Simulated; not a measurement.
# La2O2I2, PBE: a self-consistent calculation at fixed positions

Program: an electronic-structure code (development build), plane waves with its own PAW datasets. The cell is strained, with displaced atoms. It was generated, and needn't be a real material.

## Input

Lengths are in Å, energies in eV and positions fractional. Keys for the starting density, mixing and convergence are left out.

```yaml
crystal:
  lattice:
    - [4.166897, -0.006422, -0.045298]
    - [-0.006422, 4.186811, 0.012238]
    - [-0.099756, 0.026951, 9.112617]
  atoms:
    - { symbol: La, position: [0.984192, 0.486276, 0.13294] }
    - { symbol: La, position: [0.495075, 0.998599, 0.86906] }
    - { symbol: O, position: [0.002694, 0.982526, 0.997038] }
    - { symbol: O, position: [0.505967, 0.513008, 0.995491] }
    - { symbol: I, position: [0.995296, 0.51157, 0.656149] }
    - { symbol: I, position: [0.494877, 0.994895, 0.340123] }
kpoints:
  mp_grid: { grid: [4, 4, 2], shift: [0.5, 0.0, 0.0] }
magnetization:
  spin_polarized: false
scf:
  occupations: { method: fermi_dirac }
  lower_state_search: "off"
hamiltonian:
  pseudopotentials: { kind: paw }
  xc: pbe
basis:
  ecutwfc: 420
```

## Result

- Free energy: -28672.5390 eV per cell, -4778.7565 eV per atom (its zero depends on the PAW datasets)
- Energy extrapolated to zero smearing: -28672.5390 eV per cell
- Valence electrons: 68
- k-points at the start of the run: 16
- Spin: not polarised

Electrons near each atom are the smooth valence density's integral over a sphere (radii in Å: La 1.40, O 0.95, I 1.40). The spheres may overlap, only waves up to 11 Å⁻¹ are summed, and the values aren't ionic charges.

| Atom | Electrons |
|---|---|
| La 1 | 8.21 |
| La 2 | 8.24 |
| O 3 | 5.68 |
| O 4 | 5.69 |
| I 5 | 15.13 |
| I 6 | 15.13 |

Long-wave Fourier components of the smooth valence density, as the integral over the cell of the density times exp(-iG·r), in electrons:

| h k l | d, Å | Re | Im |
|---|---|---|---|
| 0 0 1 | 9.111 | 7.28 | 0.01 |
| 0 0 2 | 4.555 | -0.99 | 0.26 |
| 0 1 0 | 4.187 | 0.04 | 1.88 |
| 1 0 0 | 4.166 | -0.02 | 0.49 |
| 1 0 -1 | 3.820 | -0.22 | -11.7 |
| 0 1 1 | 3.813 | -0.53 | -12.1 |
| 0 1 -1 | 3.796 | 1.12 | 12.1 |
| 1 0 1 | 3.758 | -0.41 | 12.4 |
| 1 0 -2 | 3.108 | -0.78 | 27.8 |
| 0 1 2 | 3.092 | -0.41 | 27.8 |
| 0 1 -2 | 3.074 | -0.32 | -26.7 |
| 1 0 2 | 3.042 | 1.45 | -26.9 |
| 0 0 3 | 3.037 | 22.7 | 1.49 |
| 1 -1 0 | 2.958 | -18.7 | -1.53 |

This state isn't known to be the ground state.
